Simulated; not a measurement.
# Cu2O3FRb2, HSE06: a self-consistent calculation at fixed positions

Program: an electronic-structure code (development build), plane waves with its own PAW datasets. The cell is a crystal's, with a point defect. It was generated, and needn't be a real material.

## Input

Lengths are in Å, energies in eV and positions fractional. Keys for the starting density, mixing and convergence are left out.

```yaml
crystal:
  lattice:
    - [5.04006, 0.093675, 0.019772]
    - [2.40225, -6.011796, 0.11664]
    - [-0.022461, 0.096451, -5.586917]
  atoms:
    - { symbol: Cu, position: [0.980205, 0.996307, 0.735664] }
    - { symbol: Cu, position: [0.993647, 0.011085, 0.251115] }
    - { symbol: O, position: [0.092127, 0.79889, 0.004208] }
    - { symbol: O, position: [0.87502, 0.217917, 0.486632] }
    - { symbol: F, position: [0.894068, 0.210619, 0.021319] }
    - { symbol: O, position: [0.113906, 0.788675, 0.497348] }
    - { symbol: Rb, position: [0.324035, 0.390808, 0.779895] }
    - { symbol: Rb, position: [0.696168, 0.607229, 0.262106] }
kpoints:
  mp_grid: { grid: [2, 2, 2], shift: [0, 0, 0] }
magnetization:
  spin_polarized: false
scf:
  occupations: { method: gaussian, width: 0.2438 }
hamiltonian:
  pseudopotentials: { kind: paw }
  xc: hse06
total_charge: 1
basis:
  ecutwfc: 420
```

## Result

The hybrid ran on the mesh above. Its free energy and density were then corrected to a 4×3×3 mesh, by adding the change that a PBE run showed between the two meshes.

- Free energy: -22299.5650 eV per cell, -2787.4456 eV per atom (its zero depends on the PAW datasets)
- Valence electrons: 80
- k-points at the start of the run: 8
- Spin: not polarised

Electrons near each atom are the smooth valence density's integral over a sphere (radii in Å: Cu 1.40, O 0.95, F 0.96, Rb 1.40). The spheres may overlap, only waves up to 11 Å⁻¹ are summed, and the values aren't ionic charges.

| Atom | Electrons |
|---|---|
| Cu 1 | 18.96 |
| Cu 2 | 19.62 |
| O 3 | 5.56 |
| O 4 | 5.59 |
| F 5 | 6.75 |
| O 6 | 5.52 |
| Rb 7 | 7.44 |
| Rb 8 | 7.44 |

Long-wave Fourier components of the smooth valence density, as its integral over the cell times exp(-iG·r), in electrons:

| h k l | d, Å | Re | Im |
|---|---|---|---|
| 0 1 0 | 6.053 | 29.5 | -1.86 |
| 0 0 1 | 5.584 | -0.04 | -1.78 |
| 1 0 0 | 4.715 | 45.7 | 4.30 |
| 1 1 0 | 4.589 | 47.6 | 1.76 |
| 0 1 -1 | 4.178 | -6.01 | -1.50 |
| 0 1 1 | 4.034 | 3.26 | -1.98 |
| 1 0 1 | 3.612 | 8.52 | -2.59 |
| 1 0 -1 | 3.593 | -8.96 | 1.02 |
| 1 1 -1 | 3.583 | 11.8 | 1.33 |
| 1 1 1 | 3.509 | -14.0 | -0.24 |
| 1 -1 0 | 3.210 | 29.1 | 2.94 |
| 1 2 0 | 3.092 | 28.7 | -0.19 |
| 0 2 0 | 3.026 | 13.6 | -0.92 |
| 1 -1 1 | 2.810 | -2.60 | 1.88 |

This state isn't known to be the ground state.
